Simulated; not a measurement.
# Pd3La3Mg3, r2SCAN with spin-orbit coupling: a self-consistent calculation at fixed positions

Program: an electronic-structure code (development build), plane waves with its own PAW datasets. The cell is a known structure type with other elements put in, at an estimated volume. It was generated, and needn't be a real material.

## Input

Lengths are in Å, energies in eV and positions fractional. Keys for the starting density, mixing and convergence are left out.

```yaml
crystal:
  lattice:
    - [7.609435, 0.0, 0.0]
    - [-3.804717, 6.589967, 0.0]
    - [0.0, 0.0, 4.099417]
  atoms:
    - { symbol: Pd, position: [0.3333, 0.6667, 0.5] }
    - { symbol: Pd, position: [0.6667, 0.3333, 0.5] }
    - { symbol: La, position: [0.41365, 0.0, 0.0] }
    - { symbol: La, position: [0.58635, 0.58635, 0.0] }
    - { symbol: La, position: [0.0, 0.41365, 0.0] }
    - { symbol: Pd, position: [0.0, 0.0, 0.0] }
    - { symbol: Mg, position: [0.7574, 0.0, 0.5] }
    - { symbol: Mg, position: [0.2426, 0.2426, 0.5] }
    - { symbol: Mg, position: [0.0, 0.7574, 0.5] }
kpoints:
  mp_grid: { grid: [3, 3, 5], shift: [0.0, 0.0, 0.5] }
magnetization:
  noncollinear: true
  spin_orbit: true
scf:
  occupations: { method: fermi_dirac }
hamiltonian:
  pseudopotentials: { kind: paw_fr }
  xc: r2scan
basis:
  ecutwfc: 500
```

## Result

- Free energy: -45472.3063 eV per cell, -5052.4785 eV per atom (its zero depends on the PAW datasets)
- Energy extrapolated to zero smearing: -45472.2003 eV per cell
- Valence electrons: 117
- k-points at the start of the run: 12
- Spin: spinor wavefunctions, with every site's spin moment under 0.01 μB

Electrons near each atom are the smooth valence density's integral over a sphere (radii in Å: Pd 1.40, La 1.40, Mg 1.40). The spheres may overlap, only waves up to 11 Å⁻¹ are summed, and the values aren't ionic charges.

| Atom | Electrons |
|---|---|
| Pd 1 | 17.39 |
| Pd 2 | 17.39 |
| La 3 | 8.23 |
| La 4 | 8.23 |
| La 5 | 8.23 |
| Pd 6 | 17.39 |
| Mg 7 | 9.05 |
| Mg 8 | 9.05 |
| Mg 9 | 9.05 |

Long-wave Fourier components of the smooth valence density, as its integral over the cell times exp(-iG·r), in electrons:

| h k l | d, Å | Re | Im |
|---|---|---|---|
| 0 1 0 | 6.590 | 3.83 | 0.00 |
| 1 0 0 | 6.590 | 3.83 | 0.00 |
| 1 -1 0 | 6.590 | 3.81 | 0.00 |
| 0 0 1 | 4.099 | -20.1 | 0.00 |
| 1 1 0 | 3.805 | 27.0 | 4.25 |
| 1 -2 0 | 3.805 | 27.0 | 4.25 |
| 2 -1 0 | 3.805 | 27.0 | -4.25 |
| 0 1 1 | 3.481 | 14.2 | 0.00 |
| 0 1 -1 | 3.481 | 14.2 | 0.00 |
| 1 0 1 | 3.481 | 14.2 | 0.00 |
| 1 0 -1 | 3.481 | 14.2 | 0.00 |
| 1 -1 1 | 3.481 | 14.2 | 0.00 |
| 1 -1 -1 | 3.481 | 14.2 | 0.00 |
| 0 2 0 | 3.295 | 1.59 | 0.00 |

This state isn't known to be the ground state.
